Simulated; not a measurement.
# SiGaCe, PBE: a self-consistent calculation at fixed positions

Program: an electronic-structure code (development build), plane waves with its own PAW datasets. The cell is a crystal's, with a point defect. It was generated, and needn't be a real material.

## Input

Lengths are in Å, energies in eV and positions fractional. Keys for the starting density, mixing and convergence are left out.

```yaml
crystal:
  lattice:
    - [4.009607, -0.008664, 0.008517]
    - [-2.012307, 3.462287, -0.002557]
    - [0.0092, 0.002122, 4.318043]
  atoms:
    - { symbol: Si, position: [0.333517, 0.714771, 0.457207] }
    - { symbol: Ga, position: [0.653914, 0.320367, 0.576198] }
    - { symbol: Ce, position: [0.062685, 0.006497, 0.043581] }
kpoints:
  mp_grid: { grid: [5, 5, 4], shift: [0.5, 0.5, 0.0] }
magnetization:
  spin_polarized: false
scf:
  occupations: { method: fermi_dirac }
  lower_state_search: "off"
hamiltonian:
  pseudopotentials: { kind: paw }
  xc: pbe
basis:
  ecutwfc: 420
```

## Result

- Free energy: -10995.5355 eV per cell, -3665.1785 eV per atom (its zero depends on the PAW datasets)
- Energy extrapolated to zero smearing: -10995.4494 eV per cell
- Valence electrons: 29
- k-points at the start of the run: 51
- Spin: not polarised

Electrons near each atom are the smooth valence density's integral over a sphere (radii in Å: Si 1.40, Ga 1.40, Ce 1.40). The spheres may overlap, only waves up to 11 Å⁻¹ are summed, and the values aren't ionic charges.

| Atom | Electrons |
|---|---|
| Si 1 | 3.72 |
| Ga 2 | 12.51 |
| Ce 3 | 9.44 |

Long-wave Fourier components of the smooth valence density, as the integral over the cell of the density times exp(-iG·r), in electrons:

| h k l | d, Å | Re | Im |
|---|---|---|---|
| 0 0 1 | 4.318 | -4.55 | 2.34 |
| 1 -1 0 | 3.475 | -0.80 | -9.46 |
| 1 0 0 | 3.462 | -1.15 | 4.52 |
| 0 1 0 | 3.458 | 1.13 | -7.56 |
| 1 -1 1 | 2.712 | 11.0 | 2.10 |
| 1 0 1 | 2.707 | 4.11 | -10.0 |
| 1 -1 -1 | 2.703 | 4.48 | 7.59 |
| 0 1 1 | 2.700 | 10.7 | 3.33 |
| 0 1 -1 | 2.698 | 3.14 | 8.63 |
| 1 0 -1 | 2.696 | 11.8 | -3.88 |
| 0 0 2 | 2.159 | 6.00 | -6.92 |
| 2 -1 0 | 2.005 | 8.02 | -0.47 |
| 1 -2 0 | 2.002 | 8.31 | -1.03 |
| 1 1 0 | 1.995 | 8.14 | 0.47 |

This state isn't known to be the ground state. Spin polarisation was switched off, and a magnetic state may lie much lower.
